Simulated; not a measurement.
# W2Ag4, PBE: a self-consistent calculation at fixed positions

Program: an electronic-structure code (development build), plane waves with its own PAW datasets. The cell is a known structure type with other elements put in, at an estimated volume. It was generated, and needn't be a real material.

## Input

Lengths are in Å, energies in eV and positions fractional. Keys for the starting density, mixing and convergence are left out.

```yaml
crystal:
  lattice:
    - [3.059034, 0.0, 0.0]
    - [-1.529517, 2.649205, 0.0]
    - [0.0, 0.0, 12.079549]
  atoms:
    - { symbol: W, position: [0.33333, 0.66667, 0.25] }
    - { symbol: W, position: [0.66666, 0.33333, 0.75] }
    - { symbol: Ag, position: [0.33333, 0.66667, 0.6211] }
    - { symbol: Ag, position: [0.66666, 0.33333, 0.1211] }
    - { symbol: Ag, position: [0.33333, 0.66667, 0.8789] }
    - { symbol: Ag, position: [0.66667, 0.33334, 0.3789] }
kpoints:
  mp_grid: { grid: [7, 7, 2], shift: [0.0, 0.0, 0.5] }
magnetization:
  spin_polarized: false
scf:
  occupations: { method: fermi_dirac, width: 0.0805 }
  lower_state_search: "off"
hamiltonian:
  pseudopotentials: { kind: paw }
  xc: pbe
basis:
  ecutwfc: 420
```

## Result

- Free energy: -51117.4010 eV per cell, -8519.5668 eV per atom (its zero depends on the PAW datasets)
- Energy extrapolated to zero smearing: -51117.3460 eV per cell
- Valence electrons: 104
- k-points at the start of the run: 8
- Spin: not polarised

Electrons near each atom are the smooth valence density's integral over a sphere (radii in Å: W 1.40, Ag 1.40). The spheres may overlap, only waves up to 11 Å⁻¹ are summed, and the values aren't ionic charges.

| Atom | Electrons |
|---|---|
| W 1 | 13.34 |
| W 2 | 13.34 |
| Ag 3 | 18.73 |
| Ag 4 | 18.73 |
| Ag 5 | 18.73 |
| Ag 6 | 18.73 |

Long-wave Fourier components of the smooth valence density, as its integral over the cell times exp(-iG·r), in electrons:

| h k l | d, Å | Re | Im |
|---|---|---|---|
| 0 0 2 | 6.040 | -20.3 | 0.00 |
| 0 0 4 | 3.020 | -35.4 | 0.00 |
| 0 1 0 | 2.649 | -29.0 | 0.00 |
| 1 0 0 | 2.649 | -29.0 | 0.00 |
| 1 -1 0 | 2.649 | -29.0 | 0.00 |
| 0 1 1 | 2.588 | -16.1 | 0.00 |
| 0 1 -1 | 2.588 | 16.1 | 0.00 |
| 1 0 1 | 2.588 | 16.1 | 0.00 |
| 1 0 -1 | 2.588 | -16.1 | 0.00 |
| 1 -1 1 | 2.588 | -16.1 | 0.00 |
| 1 -1 -1 | 2.588 | 16.1 | 0.00 |
| 0 1 2 | 2.426 | 4.57 | 0.00 |
| 0 1 -2 | 2.426 | 4.57 | 0.00 |
| 1 0 2 | 2.426 | 4.57 | 0.00 |

This state isn't known to be the ground state.
